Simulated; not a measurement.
# Bi2O4ISm, r2SCAN: a self-consistent calculation at fixed positions

Program: an electronic-structure code (development build), plane waves with its own PAW datasets. The cell is disordered. It was generated, and needn't be a real material.

## Input

Lengths are in Å, energies in eV and positions fractional. Keys for the starting density, mixing and convergence are left out.

```yaml
crystal:
  lattice:
    - [5.638959, 0.340774, -0.728326]
    - [1.187113, 5.343362, 0.458938]
    - [-1.155869, -0.738588, 5.366205]
  atoms:
    - { symbol: Bi, position: [0.650933, 0.990687, 0.5133] }
    - { symbol: Bi, position: [0.888563, 0.872361, 0.084017] }
    - { symbol: O, position: [0.269606, 0.994852, 0.048483] }
    - { symbol: O, position: [0.340896, 0.926926, 0.724002] }
    - { symbol: O, position: [0.528205, 0.675872, 0.172333] }
    - { symbol: O, position: [0.252372, 0.510935, 0.989378] }
    - { symbol: I, position: [0.590975, 0.490377, 0.776272] }
    - { symbol: Sm, position: [0.01646, 0.37504, 0.46483] }
kpoints:
  mp_grid: { grid: [4, 4, 4], shift: [0.0, 0.5, 0.0] }
magnetization:
  spin_polarized: false
scf:
  occupations: { method: gaussian, width: 0.1723 }
  lower_state_search: standard
hamiltonian:
  pseudopotentials: { kind: paw }
  xc: r2scan
basis:
  ecutwfc: 500
```

## Result

- Free energy: -42865.4978 eV per cell, -5358.1872 eV per atom (its zero depends on the PAW datasets)
- Energy extrapolated to zero smearing: -42865.4346 eV per cell
- Valence electrons: 87
- k-points at the start of the run: 32
- Spin: not polarised

Electrons near each atom are the smooth valence density's integral over a sphere (radii in Å: Bi 1.40, O 0.95, I 1.40, Sm 1.40). The spheres may overlap, only waves up to 11 Å⁻¹ are summed, and the values aren't ionic charges.

| Atom | Electrons |
|---|---|
| Bi 1 | 12.78 |
| Bi 2 | 12.73 |
| O 3 | 5.32 |
| O 4 | 5.41 |
| O 5 | 5.41 |
| O 6 | 5.37 |
| I 7 | 15.08 |
| Sm 8 | 13.56 |

Long-wave Fourier components of the smooth valence density, as its integral over the cell times exp(-iG·r), in electrons:

| h k l | d, Å | Re | Im |
|---|---|---|---|
| 0 1 0 | 5.302 | -0.44 | 7.25 |
| 0 0 1 | 5.212 | 0.97 | 5.46 |
| 1 0 0 | 5.196 | -6.30 | 8.66 |
| 1 0 -1 | 4.484 | -1.71 | 6.47 |
| 1 1 0 | 4.271 | -2.65 | -4.68 |
| 1 1 -1 | 3.861 | 9.54 | -4.33 |
| 0 1 -1 | 3.728 | -4.87 | 22.5 |
| 0 1 1 | 3.706 | 3.63 | 6.42 |
| 1 -1 0 | 3.326 | 4.77 | 8.62 |
| 1 0 1 | 3.195 | -2.41 | -20.9 |
| 1 -1 -1 | 3.108 | 8.72 | -11.9 |
| 1 1 1 | 2.934 | 19.5 | 12.0 |
| 1 0 -2 | 2.711 | 15.7 | -3.39 |
| 2 1 -1 | 2.709 | 8.88 | 21.2 |

This state isn't known to be the ground state.
